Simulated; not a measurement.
# PdHf, r2SCAN: a self-consistent calculation at fixed positions

Program: an electronic-structure code (development build), plane waves with its own PAW datasets. The cell is a known structure type with other elements put in, at an estimated volume. It was generated, and needn't be a real material.

## Input

Lengths are in Å, energies in eV and positions fractional. Keys for the starting density, mixing and convergence are left out.

```yaml
crystal:
  lattice:
    - [3.315408, 0.0, 0.0]
    - [0.0, 3.315408, 0.0]
    - [0.0, 0.0, 3.315408]
  atoms:
    - { symbol: Pd, position: [0.5, 0.5, 0.5] }
    - { symbol: Hf, position: [0.0, 0.0, 0.0] }
kpoints:
  mp_grid: { grid: [5, 5, 5], shift: [0.5, 0.5, 0.5] }
magnetization:
  spin_polarized: false
scf:
  occupations: { method: cold, width: 0.1597 }
  lower_state_search: "off"
hamiltonian:
  pseudopotentials: { kind: paw }
  xc: r2scan
basis:
  ecutwfc: 500
```

## Result

- Free energy: -22719.9495 eV per cell, -11359.9748 eV per atom (its zero depends on the PAW datasets)
- Energy extrapolated to zero smearing: -22719.9420 eV per cell
- Valence electrons: 44
- k-points at the start of the run: 10
- Spin: not polarised

Electrons near each atom are the smooth valence density's integral over a sphere (radii in Å: Pd 1.40, Hf 1.40). The spheres may overlap, only waves up to 11 Å⁻¹ are summed, and the values aren't ionic charges.

| Atom | Electrons |
|---|---|
| Pd 1 | 17.48 |
| Hf 2 | 23.91 |

Long-wave Fourier components of the smooth valence density, as the integral over the cell of the density times exp(-iG·r), in electrons:

| h k l | d, Å | Re | Im |
|---|---|---|---|
| 0 0 1 | 3.315 | 5.88 | 0.00 |
| 0 1 0 | 3.315 | 5.88 | 0.00 |
| 1 0 0 | 3.315 | 5.88 | 0.00 |
| 0 1 1 | 2.344 | 23.4 | 0.00 |
| 0 1 -1 | 2.344 | 23.4 | 0.00 |
| 1 0 1 | 2.344 | 23.4 | 0.00 |
| 1 0 -1 | 2.344 | 23.4 | 0.00 |
| 1 1 0 | 2.344 | 23.4 | 0.00 |
| 1 -1 0 | 2.344 | 23.4 | 0.00 |
| 1 1 1 | 1.914 | 4.76 | 0.00 |
| 1 1 -1 | 1.914 | 4.76 | 0.00 |
| 1 -1 1 | 1.914 | 4.76 | 0.00 |
| 1 -1 -1 | 1.914 | 4.76 | 0.00 |
| 0 0 2 | 1.658 | 14.7 | 0.00 |

This state isn't known to be the ground state.
